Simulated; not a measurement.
# Mg2Sb2Rb, BLYP: a self-consistent calculation at fixed positions

Program: an electronic-structure code (development build), plane waves with its own PAW datasets. The cell is a known structure type with other elements put in, then strained and with its atoms displaced. It was generated, and needn't be a real material.

## Input

Lengths are in Å, energies in eV and positions fractional. Keys for the starting density, mixing and convergence are left out.

```yaml
crystal:
  lattice:
    - [2.486347, 4.22447, -0.042368]
    - [-2.346527, 4.143745, -0.05919]
    - [0.028566, -0.099568, 8.2191]
  atoms:
    - { symbol: Mg, position: [0.313434, 0.328348, 0.652187] }
    - { symbol: Mg, position: [0.709097, 0.639312, 0.374204] }
    - { symbol: Sb, position: [0.335323, 0.318573, 0.270454] }
    - { symbol: Sb, position: [0.66176, 0.64605, 0.749578] }
    - { symbol: Rb, position: [0.004728, 0.004007, 0.015101] }
kpoints:
  mp_grid: { grid: [4, 5, 3], shift: [0.5, 0.5, 0.0] }
magnetization:
  spin_polarized: false
scf:
  occupations: { method: fermi_dirac }
  lower_state_search: "off"
hamiltonian:
  pseudopotentials: { kind: paw }
  xc: blyp
basis:
  ecutwfc: 420
```

## Result

- Free energy: -20137.9870 eV per cell, -4027.5974 eV per atom (its zero depends on the PAW datasets)
- Energy extrapolated to zero smearing: -20137.9187 eV per cell
- Valence electrons: 59
- k-points at the start of the run: 30
- Spin: not polarised

Electrons near each atom are the smooth valence density's integral over a sphere (radii in Å: Mg 1.40, Sb 1.40, Rb 1.40). The spheres may overlap, only waves up to 11 Å⁻¹ are summed, and the values aren't ionic charges.

| Atom | Electrons |
|---|---|
| Mg 1 | 8.83 |
| Mg 2 | 8.83 |
| Sb 3 | 13.20 |
| Sb 4 | 13.20 |
| Rb 5 | 7.50 |

Long-wave Fourier components of the smooth valence density, as its integral over the cell times exp(-iG·r), in electrons:

| h k l | d, Å | Re | Im |
|---|---|---|---|
| 0 0 1 | 8.217 | -5.91 | 0.36 |
| 1 0 0 | 4.245 | -11.1 | 0.09 |
| 1 1 0 | 4.181 | -14.3 | -1.87 |
| 0 1 0 | 4.124 | -14.6 | -2.32 |
| 0 0 2 | 4.109 | -19.1 | 2.16 |
| 1 0 -1 | 3.780 | 16.0 | 1.62 |
| 1 1 -1 | 3.764 | 2.96 | -1.31 |
| 1 0 1 | 3.763 | 2.25 | -1.94 |
| 0 1 -1 | 3.713 | 19.4 | 2.81 |
| 1 1 1 | 3.690 | 20.8 | 0.51 |
| 0 1 1 | 3.659 | 3.37 | -1.15 |
| 1 1 -2 | 2.967 | 4.58 | 1.17 |
| 1 0 -2 | 2.961 | 24.9 | 2.91 |
| 1 0 2 | 2.944 | 2.93 | 0.72 |

This state isn't known to be the ground state.
